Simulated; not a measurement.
# V3O8Ca2, a composed functional: a self-consistent calculation at fixed positions

Program: an electronic-structure code (development build), plane waves with its own PAW datasets. The cell is a known structure type with other elements put in, at an estimated volume. It was generated, and needn't be a real material.

## Input

Lengths are in Å, energies in eV and positions fractional. Keys for the starting density, mixing and convergence are left out.

```yaml
crystal:
  lattice:
    - [0.0, 5.84739084, 0.0]
    - [5.50360313, -2.92369542, 0.0]
    - [1.66733086, 0.0, -4.64899994]
  atoms:
    - { symbol: V, position: [0.25914, 0.0, 0.0] }
    - { symbol: V, position: [0.74086, 0.0, 0.0] }
    - { symbol: O, position: [0.60385, 0.2077, 0.03742] }
    - { symbol: O, position: [0.39615, 0.7923, 0.96258] }
    - { symbol: Ca, position: [0.72442, 0.44884, 0.33407] }
    - { symbol: Ca, position: [0.27558, 0.55116, 0.66593] }
    - { symbol: V, position: [0.0, 0.0, 0.5] }
    - { symbol: O, position: [0.32217, 0.20118, 0.60829] }
    - { symbol: O, position: [0.12099, 0.79882, 0.39171] }
    - { symbol: O, position: [0.67783, 0.79882, 0.39171] }
    - { symbol: O, position: [0.87901, 0.20118, 0.60829] }
    - { symbol: O, position: [0.09726, 0.19452, 0.09798] }
    - { symbol: O, position: [0.90274, 0.80548, 0.90202] }
kpoints:
  mp_grid: { grid: [4, 4, 4], shift: [0.0, 0.5, 0.5] }
magnetization:
  spin_polarized: false
scf:
  occupations: { method: fermi_dirac, width: 0.0199 }
  lower_state_search: "off"
hamiltonian:
  pseudopotentials: { kind: paw }
  xc:
    exchange: { pbe: { weight: 1.0, kappa: 0.61, mu: 0.1757 } }
    correlation: pbesol
basis:
  ecutwfc: 420
```

## Result

- Free energy: -16847.0327 eV per cell, -1295.9256 eV per atom (its zero depends on the PAW datasets)
- Energy extrapolated to zero smearing: -16847.0254 eV per cell
- Valence electrons: 107
- k-points at the start of the run: 20
- Spin: not polarised

Electrons near each atom are the smooth valence density's integral over a sphere (radii in Å: V 1.40, O 0.95, Ca 1.40). The spheres may overlap, only waves up to 11 Å⁻¹ are summed, and the values aren't ionic charges.

| Atom | Electrons |
|---|---|
| V 1 | 13.67 |
| V 2 | 13.67 |
| O 3 | 5.73 |
| O 4 | 5.73 |
| Ca 5 | 8.67 |
| Ca 6 | 8.67 |
| V 7 | 13.77 |
| O 8 | 5.76 |
| O 9 | 5.76 |
| O 10 | 5.76 |
| O 11 | 5.76 |
| O 12 | 5.75 |
| O 13 | 5.75 |

Long-wave Fourier components of the smooth valence density, as its integral over the cell times exp(-iG·r), in electrons:

| h k l | d, Å | Re | Im |
|---|---|---|---|
| 0 1 0 | 5.181 | 30.8 | 0.00 |
| 1 0 0 | 5.092 | 10.4 | 0.00 |
| 1 -1 0 | 5.092 | 10.4 | 0.00 |
| 0 0 1 | 4.649 | 5.25 | 0.00 |
| 0 1 1 | 4.245 | 18.2 | 0.00 |
| 1 0 1 | 3.758 | -1.92 | 0.00 |
| 1 -1 -1 | 3.758 | -1.92 | 0.00 |
| 1 0 -1 | 3.181 | -21.2 | 0.00 |
| 1 -1 1 | 3.181 | -21.2 | 0.00 |
| 0 1 -1 | 2.994 | 13.3 | 0.00 |
| 1 1 0 | 2.974 | 12.4 | 0.00 |
| 1 -2 0 | 2.974 | 12.4 | 0.00 |
| 2 -1 0 | 2.924 | 4.26 | 0.00 |
| 1 1 1 | 2.920 | -19.0 | 0.00 |

This state isn't known to be the ground state.
